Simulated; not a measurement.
# Dy2P2, r2SCAN: a self-consistent calculation at fixed positions

Program: an electronic-structure code (development build), plane waves with its own PAW datasets. The cell is a known structure type with other elements put in, at an estimated volume. It was generated, and needn't be a real material.

## Input

Lengths are in Å, energies in eV and positions fractional. Keys for the starting density, mixing and convergence are left out.

```yaml
crystal:
  lattice:
    - [2.77622215, 2.77622215, 0.0]
    - [-2.77622215, 2.77622215, 0.0]
    - [0.0, 0.0, 5.55244429]
  symmetry: { detect: false, time_reversal: true }
  atoms:
    - { symbol: Dy, position: [0.0, 0.0, 0.0], spin: 5.0 }
    - { symbol: Dy, position: [0.5, 0.5, 0.5], spin: 5.0 }
    - { symbol: P, position: [0.0, 0.0, 0.5] }
    - { symbol: P, position: [0.5, 0.5, 0.0] }
kpoints:
  mp_grid: { grid: [5, 5, 3], shift: [0.0, 0.0, 0.0] }
magnetization:
  spin_polarized: true
scf:
  occupations: { method: gaussian, width: 0.0493 }
hamiltonian:
  pseudopotentials: { kind: paw }
  xc: r2scan
basis:
  ecutwfc: 500
```

## Result

- Free energy: -22761.7116 eV per cell, -5690.4279 eV per atom (its zero depends on the PAW datasets)
- Energy extrapolated to zero smearing: -22761.7112 eV per cell
- Valence electrons: 50
- k-points at the start of the run: 38
- Spin: collinear
- Total spin moment of the cell: about 10.0 μB

Electrons near each atom are the smooth valence density's integral over a sphere (radii in Å: Dy 1.40, P 1.39). The spheres may overlap, only waves up to 11 Å⁻¹ are summed, and the values aren't ionic charges. The spin moments are the program's own, from other spheres that don't overlap.

| Atom | Electrons | Spin moment, μB |
|---|---|---|
| Dy 1 | 17.80 | 4.96 |
| Dy 2 | 17.80 | 4.96 |
| P 3 | 4.75 | -0.02 |
| P 4 | 4.75 | -0.02 |

Long-wave Fourier components of the smooth valence density, as its integral over the cell times exp(-iG·r), in electrons:

| h k l | d, Å | Re | Im |
|---|---|---|---|
| 0 1 1 | 3.206 | 21.9 | 0.00 |
| 0 1 -1 | 3.206 | 21.9 | 0.00 |
| 1 0 1 | 3.206 | 21.9 | 0.00 |
| 1 0 -1 | 3.206 | 21.9 | 0.00 |
| 1 -1 0 | 2.776 | 26.7 | 0.00 |
| 1 1 0 | 2.776 | 26.7 | 0.00 |
| 0 0 2 | 2.776 | 26.7 | 0.00 |
| 0 1 2 | 2.267 | -0.03 | 0.00 |
| 0 1 -2 | 2.267 | 0.03 | 0.00 |
| 0 2 0 | 1.963 | 17.1 | 0.00 |
| 2 0 0 | 1.963 | 17.1 | 0.00 |
| 1 -1 2 | 1.963 | 17.1 | 0.00 |
| 1 -1 -2 | 1.963 | 17.1 | 0.00 |
| 1 1 2 | 1.963 | 17.1 | 0.00 |

This state isn't known to be the ground state. An open f shell has many self-consistent states, and a run often ends in a higher one.
